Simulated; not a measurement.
# Ba4Pd4, PBE: a self-consistent calculation at fixed positions

Program: an electronic-structure code (development build), plane waves with its own PAW datasets. The cell is disordered. It was generated, and needn't be a real material.

## Input

Lengths are in Å, energies in eV and positions fractional. Keys for the starting density, mixing and convergence are left out.

```yaml
crystal:
  lattice:
    - [7.165349, 0.424596, 0.41767]
    - [-1.17743, 5.978051, -0.803372]
    - [0.184689, -0.386466, 6.123105]
  atoms:
    - { symbol: Ba, position: [0.716089, 0.724433, 0.999352] }
    - { symbol: Ba, position: [0.974075, 0.250148, 0.941247] }
    - { symbol: Ba, position: [0.714166, 0.407586, 0.439137] }
    - { symbol: Ba, position: [0.169911, 0.645292, 0.600363] }
    - { symbol: Pd, position: [0.548197, 0.912423, 0.49253] }
    - { symbol: Pd, position: [0.921473, 0.969586, 0.456023] }
    - { symbol: Pd, position: [0.365845, 0.252178, 0.710508] }
    - { symbol: Pd, position: [0.369514, 0.402352, 0.15507] }
kpoints:
  mp_grid: { grid: [3, 3, 3], shift: [0.5, 0.5, 0.5] }
magnetization:
  spin_polarized: false
scf:
  occupations: { method: fermi_dirac }
  lower_state_search: "off"
hamiltonian:
  pseudopotentials: { kind: paw }
  xc: pbe
basis:
  ecutwfc: 420
```

## Result

- Free energy: -51689.6060 eV per cell, -6461.2008 eV per atom (its zero depends on the PAW datasets)
- Energy extrapolated to zero smearing: -51689.4889 eV per cell
- Valence electrons: 112
- k-points at the start of the run: 14
- Spin: not polarised

Electrons near each atom are the smooth valence density's integral over a sphere (radii in Å: Ba 1.40, Pd 1.40). The spheres may overlap, only waves up to 11 Å⁻¹ are summed, and the values aren't ionic charges.

| Atom | Electrons |
|---|---|
| Ba 1 | 7.42 |
| Ba 2 | 7.45 |
| Ba 3 | 7.46 |
| Ba 4 | 7.41 |
| Pd 5 | 17.19 |
| Pd 6 | 17.17 |
| Pd 7 | 17.18 |
| Pd 8 | 17.13 |

Long-wave Fourier components of the smooth valence density, as the integral over the cell of the density times exp(-iG·r), in electrons:

| h k l | d, Å | Re | Im |
|---|---|---|---|
| 1 0 0 | 7.106 | -15.5 | -2.00 |
| 0 0 1 | 6.007 | -25.2 | 1.30 |
| 0 1 0 | 5.976 | 4.49 | -12.2 |
| 1 -1 0 | 4.891 | 27.9 | 10.8 |
| 1 0 1 | 4.725 | 10.3 | -8.83 |
| 0 1 -1 | 4.702 | -33.8 | -17.2 |
| 1 0 -1 | 4.462 | -7.20 | -9.30 |
| 1 1 0 | 4.311 | -9.54 | 23.5 |
| 1 -1 1 | 4.214 | 21.0 | -8.79 |
| 0 1 1 | 3.887 | -19.2 | -6.64 |
| 1 1 -1 | 3.682 | -4.00 | 7.22 |
| 2 0 0 | 3.553 | 9.33 | 23.5 |
| 1 -1 -1 | 3.477 | 1.33 | 3.62 |
| 1 1 1 | 3.347 | 1.09 | -17.8 |

This state isn't known to be the ground state.
